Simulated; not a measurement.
# PbLuV, PBE: a self-consistent calculation at fixed positions

Program: an electronic-structure code (development build), plane waves with its own PAW datasets. The cell is a known structure type with other elements put in, then strained and with its atoms displaced. It was generated, and needn't be a real material.

## Input

Lengths are in Å, energies in eV and positions fractional. Keys for the starting density, mixing and convergence are left out.

```yaml
crystal:
  lattice:
    - [-0.031497, 3.252401, 3.224642]
    - [3.253188, -0.030501, 3.223645]
    - [3.25555, 3.253767, -0.032864]
  atoms:
    - { symbol: Pb, position: [0.99865, 0.99959, 0.008801] }
    - { symbol: Lu, position: [0.561869, 0.444594, 0.465454] }
    - { symbol: V, position: [0.270511, 0.235759, 0.243593] }
kpoints:
  mp_grid: { grid: [5, 5, 5], shift: [0.0, 0.0, 0.0] }
magnetization:
  spin_polarized: false
scf:
  occupations: { method: fermi_dirac }
  lower_state_search: "off"
hamiltonian:
  pseudopotentials: { kind: paw }
  xc: pbe
basis:
  ecutwfc: 420
```

## Result

- Free energy: -29549.0284 eV per cell, -9849.6761 eV per atom (its zero depends on the PAW datasets)
- Energy extrapolated to zero smearing: -29548.9045 eV per cell
- Valence electrons: 52
- k-points at the start of the run: 63
- Spin: not polarised

Electrons near each atom are the smooth valence density's integral over a sphere (radii in Å: Pb 1.40, Lu 1.40, V 1.40). The spheres may overlap, only waves up to 11 Å⁻¹ are summed, and the values aren't ionic charges.

| Atom | Electrons |
|---|---|
| Pb 1 | 12.30 |
| Lu 2 | 23.04 |
| V 3 | 12.27 |

Long-wave Fourier components of the smooth valence density, as its integral over the cell times exp(-iG·r), in electrons:

| h k l | d, Å | Re | Im |
|---|---|---|---|
| 0 0 1 | 3.778 | -9.24 | -14.3 |
| 1 0 0 | 3.776 | -9.84 | -2.15 |
| 0 1 0 | 3.774 | -8.05 | -16.2 |
| 1 1 1 | 3.727 | -9.75 | 5.79 |
| 0 1 1 | 3.270 | 14.5 | 8.06 |
| 1 0 1 | 3.268 | 17.0 | -2.67 |
| 1 1 0 | 3.240 | 17.2 | -0.29 |
| 1 -1 0 | 2.322 | 22.6 | -11.1 |
| 1 0 -1 | 2.314 | 23.7 | -8.96 |
| 0 1 -1 | 2.312 | 26.4 | 2.53 |
| 1 1 2 | 2.301 | 25.2 | 5.22 |
| 2 1 1 | 2.290 | 25.6 | -4.02 |
| 1 2 1 | 2.290 | 24.2 | 7.51 |
| 1 -1 -1 | 1.979 | -1.67 | 15.8 |

This state isn't known to be the ground state.
